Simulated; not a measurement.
# Pr2Pd2K2O6, PBE: a self-consistent calculation at fixed positions

Program: an electronic-structure code (development build), plane waves with its own PAW datasets. The cell matches entry 4307587 of the Crystallography Open Database, at 0.991 times its volume per atom.

## Input

Lengths are in Å, energies in eV and positions fractional. Keys for the starting density, mixing and convergence are left out.

```yaml
crystal:
  lattice:
    - [0.0, 3.945141, 0.0]
    - [6.610125, -1.972571, 0.0]
    - [1.92535, 0.0, -7.107066]
  atoms:
    - { symbol: Pr, position: [0.65052, 0.30104, 0.91897] }
    - { symbol: Pr, position: [0.34948, 0.69896, 0.08103] }
    - { symbol: Pd, position: [0.00665, 0.0133, 0.22254] }
    - { symbol: Pd, position: [0.99335, 0.9867, 0.77746] }
    - { symbol: K, position: [0.35751, 0.71502, 0.56441] }
    - { symbol: K, position: [0.64249, 0.28498, 0.43559] }
    - { symbol: O, position: [0.8322, 0.6644, 0.867] }
    - { symbol: O, position: [0.1678, 0.3356, 0.133] }
    - { symbol: O, position: [0.4938, 0.9876, 0.8011] }
    - { symbol: O, position: [0.5062, 0.0124, 0.1989] }
    - { symbol: O, position: [0.1515, 0.303, 0.7199] }
    - { symbol: O, position: [0.8485, 0.697, 0.2801] }
kpoints:
  mp_grid: { grid: [5, 3, 3], shift: [0.5, 0.5, 0.5] }
magnetization:
  spin_polarized: false
scf:
  occupations: { method: fermi_dirac }
  lower_state_search: "off"
hamiltonian:
  pseudopotentials: { kind: paw }
  xc: pbe
basis:
  ecutwfc: 420
```

## Result

- Free energy: -34302.5366 eV per cell, -2858.5447 eV per atom (its zero depends on the PAW datasets)
- Energy extrapolated to zero smearing: -34302.0897 eV per cell
- Valence electrons: 116
- k-points at the start of the run: 23
- Spin: not polarised

Electrons near each atom are the smooth valence density's integral over a sphere (radii in Å: Pr 1.40, Pd 1.40, K 1.40, O 0.95). The spheres may overlap, only waves up to 11 Å⁻¹ are summed, and the values aren't ionic charges.

| Atom | Electrons |
|---|---|
| Pr 1 | 10.44 |
| Pr 2 | 10.44 |
| Pd 3 | 17.74 |
| Pd 4 | 17.74 |
| K 5 | 7.89 |
| K 6 | 7.89 |
| O 7 | 5.64 |
| O 8 | 5.64 |
| O 9 | 5.73 |
| O 10 | 5.73 |
| O 11 | 5.63 |
| O 12 | 5.63 |

Long-wave Fourier components of the smooth valence density, as its integral over the cell times exp(-iG·r), in electrons:

| h k l | d, Å | Re | Im |
|---|---|---|---|
| 0 0 1 | 7.107 | 19.3 | 0.00 |
| 0 1 0 | 6.380 | 24.1 | 0.00 |
| 0 1 1 | 5.519 | 6.54 | 0.00 |
| 0 1 -1 | 4.230 | 0.69 | 0.00 |
| 1 0 0 | 3.769 | 11.6 | 0.00 |
| 1 -1 0 | 3.769 | 11.6 | 0.00 |
| 0 0 2 | 3.554 | -27.1 | 0.00 |
| 0 1 2 | 3.520 | -26.2 | 0.00 |
| 1 -1 -1 | 3.442 | 2.24 | 0.00 |
| 1 0 1 | 3.442 | 2.24 | 0.00 |
| 0 2 1 | 3.244 | -1.01 | 0.00 |
| 1 -1 1 | 3.228 | 3.88 | 0.00 |
| 1 0 -1 | 3.228 | 3.88 | 0.00 |
| 0 2 0 | 3.190 | 1.92 | 0.00 |

This state isn't known to be the ground state.
